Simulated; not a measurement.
# S4Ge2, a composed functional: a self-consistent calculation at fixed positions

Program: an electronic-structure code (development build), plane waves with its own PAW datasets. The cell matches entry 1528803 of the Crystallography Open Database, at 1.037 times its volume per atom.

## Input

Lengths are in Å, energies in eV and positions fractional. Keys for the starting density, mixing and convergence are left out.

```yaml
crystal:
  lattice:
    - [-2.77312192, 2.77312192, 4.62676162]
    - [2.77312192, -2.77312192, 4.62676162]
    - [2.77312192, 2.77312192, -4.62676162]
  atoms:
    - { symbol: S, position: [0.375, 0.3637, 0.4887] }
    - { symbol: S, position: [0.6363, 0.125, 0.0113] }
    - { symbol: S, position: [0.875, 0.8863, 0.5113] }
    - { symbol: S, position: [0.1137, 0.625, 0.9887] }
    - { symbol: Ge, position: [0.0, 0.0, 0.0] }
    - { symbol: Ge, position: [0.75, 0.25, 0.5] }
kpoints:
  mp_grid: { grid: [4, 4, 5], shift: [0.5, 0.5, 0.5] }
magnetization:
  spin_polarized: false
scf:
  occupations: { method: fermi_dirac, width: 0.0226 }
  lower_state_search: "off"
hamiltonian:
  pseudopotentials: { kind: paw }
  xc: { exchange: { slater: 0.61, rpbe: 0.39 }, correlation: lyp }
basis:
  ecutwfc: 420
```

## Result

- Free energy: -11953.7757 eV per cell, -1992.2960 eV per atom (its zero depends on the PAW datasets)
- Energy extrapolated to zero smearing: -11953.7757 eV per cell
- Valence electrons: 52
- k-points at the start of the run: 26
- Spin: not polarised

Electrons near each atom are the smooth valence density's integral over a sphere (radii in Å: S 1.32, Ge 1.40). The spheres may overlap, only waves up to 11 Å⁻¹ are summed, and the values aren't ionic charges.

| Atom | Electrons |
|---|---|
| S 1 | 5.30 |
| S 2 | 5.30 |
| S 3 | 5.30 |
| S 4 | 5.30 |
| Ge 5 | 13.36 |
| Ge 6 | 13.36 |

Long-wave Fourier components of the smooth valence density, as the integral over the cell of the density times exp(-iG·r), in electrons:

| h k l | d, Å | Re | Im |
|---|---|---|---|
| 0 1 0 | 4.757 | 12.0 | -12.0 |
| 0 1 -1 | 4.757 | 12.0 | 12.0 |
| 1 0 0 | 4.757 | 12.0 | 12.0 |
| 1 0 -1 | 4.757 | 12.0 | -12.0 |
| 0 2 -1 | 2.992 | 19.2 | -10.3 |
| 1 1 0 | 2.992 | 19.2 | 10.3 |
| 1 1 -2 | 2.992 | 19.2 | 10.3 |
| 2 0 -1 | 2.992 | 19.2 | -10.3 |
| 1 -1 1 | 2.773 | 9.43 | 0.00 |
| 1 -1 -1 | 2.773 | 9.43 | 0.00 |
| 1 2 -2 | 2.696 | 8.63 | -8.63 |
| 1 2 -1 | 2.696 | 8.63 | 8.63 |
| 2 1 -2 | 2.696 | 8.63 | 8.63 |
| 2 1 -1 | 2.696 | 8.63 | -8.63 |

This state isn't known to be the ground state.
